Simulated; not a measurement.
# Pb2Pd4Pr4, r2SCAN: a self-consistent calculation at fixed positions

Program: an electronic-structure code (development build), plane waves with its own PAW datasets. The cell is a known structure type with other elements put in, then strained and with its atoms displaced. It was generated, and needn't be a real material.

## Input

Lengths are in Å, energies in eV and positions fractional. Keys for the starting density, mixing and convergence are left out.

```yaml
crystal:
  lattice:
    - [7.978257, -0.125478, -0.02479]
    - [-0.125478, 7.889631, 0.020065]
    - [-0.011851, 0.009592, 3.754225]
  atoms:
    - { symbol: Pb, position: [0.003968, 0.004708, 0.943152] }
    - { symbol: Pb, position: [0.507282, 0.516157, 0.997999] }
    - { symbol: Pd, position: [0.361693, 0.915704, 0.005132] }
    - { symbol: Pd, position: [0.139442, 0.380205, 0.051169] }
    - { symbol: Pd, position: [0.621611, 0.113641, 0.014413] }
    - { symbol: Pd, position: [0.874794, 0.599363, 0.032535] }
    - { symbol: Pr, position: [0.194202, 0.674739, 0.487374] }
    - { symbol: Pr, position: [0.324713, 0.162098, 0.528438] }
    - { symbol: Pr, position: [0.836825, 0.290142, 0.478361] }
    - { symbol: Pr, position: [0.680573, 0.804189, 0.45816] }
kpoints:
  mp_grid: { grid: [3, 3, 5], shift: [0.0, 0.5, 0.5] }
magnetization:
  spin_polarized: false
scf:
  occupations: { method: fermi_dirac, width: 0.0799 }
  lower_state_search: standard
hamiltonian:
  pseudopotentials: { kind: paw }
  xc: r2scan
basis:
  ecutwfc: 500
```

## Result

- Free energy: -79581.5693 eV per cell, -7958.1569 eV per atom (its zero depends on the PAW datasets)
- Energy extrapolated to zero smearing: -79581.1078 eV per cell
- Valence electrons: 152
- k-points at the start of the run: 23
- Spin: not polarised

Electrons near each atom are the smooth valence density's integral over a sphere (radii in Å: Pb 1.40, Pd 1.40, Pr 1.40). The spheres may overlap, only waves up to 11 Å⁻¹ are summed, and the values aren't ionic charges.

| Atom | Electrons |
|---|---|
| Pb 1 | 12.16 |
| Pb 2 | 12.13 |
| Pd 3 | 17.53 |
| Pd 4 | 17.39 |
| Pd 5 | 17.45 |
| Pd 6 | 17.36 |
| Pr 7 | 10.42 |
| Pr 8 | 10.52 |
| Pr 9 | 10.45 |
| Pr 10 | 10.43 |

Long-wave Fourier components of the smooth valence density, as its integral over the cell times exp(-iG·r), in electrons:

| h k l | d, Å | Re | Im |
|---|---|---|---|
| 1 0 0 | 7.975 | -0.48 | -2.75 |
| 0 1 0 | 7.887 | 3.09 | -3.15 |
| 1 -1 0 | 5.699 | -16.5 | -1.05 |
| 1 1 0 | 5.521 | -18.7 | -4.31 |
| 2 0 0 | 3.988 | -4.13 | 0.88 |
| 0 2 0 | 3.943 | 12.4 | -8.04 |
| 0 0 1 | 3.754 | 42.4 | -7.60 |
| 2 -1 0 | 3.605 | 11.9 | 3.65 |
| 1 -2 0 | 3.580 | -22.0 | -8.32 |
| 2 1 0 | 3.514 | -12.1 | 0.50 |
| 1 2 0 | 3.491 | 16.6 | -1.01 |
| 1 0 -1 | 3.405 | -3.55 | 0.32 |
| 0 1 1 | 3.396 | 0.74 | 4.99 |
| 1 0 1 | 3.389 | 0.79 | -1.49 |

This state isn't known to be the ground state.
